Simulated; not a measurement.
# Rh, a composed functional: a self-consistent calculation at fixed positions

Program: an electronic-structure code (development build), plane waves with its own PAW datasets. The cell is a known structure type with other elements put in, at an estimated volume. It was generated, and needn't be a real material.

## Input

Lengths are in Å, energies in eV and positions fractional. Keys for the starting density, mixing and convergence are left out.

```yaml
crystal:
  lattice:
    - [0.0, 1.935894, 1.935894]
    - [1.935894, 0.0, 1.935894]
    - [1.935894, 1.935894, 0.0]
  atoms:
    - { symbol: Rh, position: [0.0, 0.0, 0.0] }
kpoints:
  mp_grid: { grid: [8, 8, 8], shift: [0.0, 0.0, 0.0] }
magnetization:
  spin_polarized: false
scf:
  occupations: { method: fermi_dirac }
  lower_state_search: "off"
hamiltonian:
  pseudopotentials: { kind: paw }
  xc: { exchange: r2scan, correlation: pbe }
basis:
  ecutwfc: 500
```

## Result

- Free energy: -6414.7368 eV per cell, -6414.7368 eV per atom (its zero depends on the PAW datasets)
- Energy extrapolated to zero smearing: -6414.7088 eV per cell
- Valence electrons: 17
- k-points at the start of the run: 29
- Spin: not polarised

Electrons near each atom are the smooth valence density's integral over a sphere (radii in Å: Rh 1.40). The spheres may overlap, only waves up to 11 Å⁻¹ are summed, and the values aren't ionic charges.

| Atom | Electrons |
|---|---|
| Rh 1 | 16.30 |

Long-wave Fourier components of the smooth valence density, as its integral over the cell times exp(-iG·r), in electrons:

| h k l | d, Å | Re | Im |
|---|---|---|---|
| 0 0 1 | 2.235 | 7.79 | 0.00 |
| 0 1 0 | 2.235 | 7.79 | 0.00 |
| 1 0 0 | 2.235 | 7.79 | 0.00 |
| 1 1 1 | 2.235 | 7.79 | 0.00 |
| 0 1 1 | 1.936 | 6.33 | 0.00 |
| 1 0 1 | 1.936 | 6.33 | 0.00 |
| 1 1 0 | 1.936 | 6.33 | 0.00 |
| 0 1 -1 | 1.369 | 2.95 | 0.00 |
| 1 0 -1 | 1.369 | 2.95 | 0.00 |
| 1 1 2 | 1.369 | 2.95 | 0.00 |
| 1 2 1 | 1.369 | 2.95 | 0.00 |
| 1 -1 0 | 1.369 | 2.95 | 0.00 |
| 2 1 1 | 1.369 | 2.95 | 0.00 |
| 0 1 2 | 1.167 | 1.68 | 0.00 |

This state isn't known to be the ground state.
